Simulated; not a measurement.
# Pd2GeMn, PBE: a self-consistent calculation at fixed positions

Program: an electronic-structure code (development build), plane waves with its own PAW datasets. The cell is a known structure type with other elements put in, then strained and with its atoms displaced. It was generated, and needn't be a real material.

## Input

Lengths are in Å, energies in eV and positions fractional. Keys for the starting density, mixing and convergence are left out.

```yaml
crystal:
  lattice:
    - [-0.015167, 3.069341, 3.072454]
    - [3.054313, -0.006989, 3.064276]
    - [3.051977, 3.058827, -0.004653]
  atoms:
    - { symbol: Pd, position: [0.424912, 0.527668, 0.563577] }
    - { symbol: Ge, position: [0.775462, 0.71566, 0.739237] }
    - { symbol: Mn, position: [0.225441, 0.316598, 0.205901] }
    - { symbol: Pd, position: [0.970765, 0.999207, 0.046725] }
kpoints:
  mp_grid: { grid: [5, 5, 5], shift: [0.0, 0.5, 0.0] }
magnetization:
  spin_polarized: false
scf:
  occupations: { method: fermi_dirac }
  lower_state_search: "off"
hamiltonian:
  pseudopotentials: { kind: paw }
  xc: pbe
basis:
  ecutwfc: 420
```

## Result

- Free energy: -22138.3244 eV per cell, -5534.5811 eV per atom (its zero depends on the PAW datasets)
- Energy extrapolated to zero smearing: -22138.1986 eV per cell
- Valence electrons: 65
- k-points at the start of the run: 63
- Spin: not polarised

Electrons near each atom are the smooth valence density's integral over a sphere (radii in Å: Pd 1.40, Ge 1.40, Mn 1.40). The spheres may overlap, only waves up to 11 Å⁻¹ are summed, and the values aren't ionic charges.

| Atom | Electrons |
|---|---|
| Pd 1 | 17.59 |
| Ge 2 | 13.22 |
| Mn 3 | 14.69 |
| Pd 4 | 17.54 |

Long-wave Fourier components of the smooth valence density, as the integral over the cell of the density times exp(-iG·r), in electrons:

| h k l | d, Å | Re | Im |
|---|---|---|---|
| 1 0 0 | 3.554 | 4.66 | -4.47 |
| 0 1 0 | 3.541 | -6.69 | 2.17 |
| 0 0 1 | 3.538 | 2.89 | 0.81 |
| 1 1 1 | 3.530 | 1.15 | 0.93 |
| 1 1 0 | 3.071 | 3.05 | 7.99 |
| 1 0 1 | 3.067 | 4.32 | -3.99 |
| 0 1 1 | 3.061 | 1.47 | -11.1 |
| 1 -1 0 | 2.173 | 28.8 | 8.03 |
| 1 0 -1 | 2.172 | 28.3 | 7.42 |
| 2 1 1 | 2.171 | 31.7 | 4.73 |
| 0 1 -1 | 2.169 | 29.8 | 0.25 |
| 1 2 1 | 2.163 | 30.8 | -3.69 |
| 1 1 2 | 2.160 | 30.1 | -3.39 |
| 2 1 0 | 1.855 | 1.47 | -2.07 |

This state isn't known to be the ground state. Spin polarisation was switched off, and a magnetic state may lie much lower.
